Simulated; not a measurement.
# Cs2I6Pt, r2SCAN: a self-consistent calculation at fixed positions

Program: an electronic-structure code (development build), plane waves with its own PAW datasets. The cell is a known structure type with other elements put in, at an estimated volume, with no exact symmetry. It was generated, and needn't be a real material.

## Input

Lengths are in Å, energies in eV and positions fractional. Keys for the starting density, mixing and convergence are left out.

```yaml
crystal:
  lattice:
    - [0.00847606, 5.71051484, 5.63365061]
    - [5.58329514, -0.00345428, 5.64558095]
    - [5.60017043, 5.73932147, -0.02032957]
  atoms:
    - { symbol: Cs, position: [0.218889, 0.242551, 0.244983] }
    - { symbol: Cs, position: [0.705817, 0.776001, 0.763757] }
    - { symbol: I, position: [0.26188, 0.157024, 0.762186] }
    - { symbol: I, position: [0.73127, 0.729119, 0.285096] }
    - { symbol: I, position: [0.783343, 0.204025, 0.251777] }
    - { symbol: I, position: [0.210927, 0.735433, 0.743847] }
    - { symbol: I, position: [0.265359, 0.72143, 0.258824] }
    - { symbol: I, position: [0.71991, 0.240675, 0.783407] }
    - { symbol: Pt, position: [0.980135, 0.988736, 0.024298] }
kpoints:
  mp_grid: { grid: [3, 3, 3], shift: [0.0, 0.5, 0.0] }
magnetization:
  spin_polarized: false
scf:
  occupations: { method: fermi_dirac }
  lower_state_search: "off"
hamiltonian:
  pseudopotentials: { kind: paw }
  xc: r2scan
basis:
  ecutwfc: 500
```

## Result

- Free energy: -69084.1765 eV per cell, -7676.0196 eV per atom (its zero depends on the PAW datasets)
- Energy extrapolated to zero smearing: -69084.1539 eV per cell
- Valence electrons: 138
- k-points at the start of the run: 14
- Spin: not polarised

Electrons near each atom are the smooth valence density's integral over a sphere (radii in Å: Cs 1.40, I 1.40, Pt 1.40). The spheres may overlap, only waves up to 11 Å⁻¹ are summed, and the values aren't ionic charges.

| Atom | Electrons |
|---|---|
| Cs 1 | 6.69 |
| Cs 2 | 6.70 |
| I 3 | 15.14 |
| I 4 | 15.07 |
| I 5 | 15.18 |
| I 6 | 15.05 |
| I 7 | 15.03 |
| I 8 | 15.05 |
| Pt 9 | 16.85 |

Long-wave Fourier components of the smooth valence density, as the integral over the cell of the density times exp(-iG·r), in electrons:

| h k l | d, Å | Re | Im |
|---|---|---|---|
| 0 0 1 | 6.554 | 16.0 | -2.42 |
| 0 1 0 | 6.527 | 24.8 | 3.85 |
| 1 1 1 | 6.523 | 15.5 | 0.85 |
| 1 0 0 | 6.510 | 14.9 | 1.68 |
| 1 0 1 | 5.726 | 30.8 | -3.33 |
| 1 1 0 | 5.650 | 32.3 | 0.78 |
| 0 1 1 | 5.587 | 30.0 | -0.72 |
| 0 1 -1 | 4.033 | 0.87 | -11.2 |
| 2 1 1 | 4.011 | -4.54 | 3.08 |
| 1 1 2 | 4.008 | -2.49 | -1.66 |
| 1 -1 0 | 3.990 | -3.30 | 1.49 |
| 1 0 -1 | 3.976 | -3.17 | 6.07 |
| 1 2 1 | 3.970 | 4.95 | -16.4 |
| 1 0 2 | 3.451 | 3.91 | -2.21 |

This state isn't known to be the ground state.
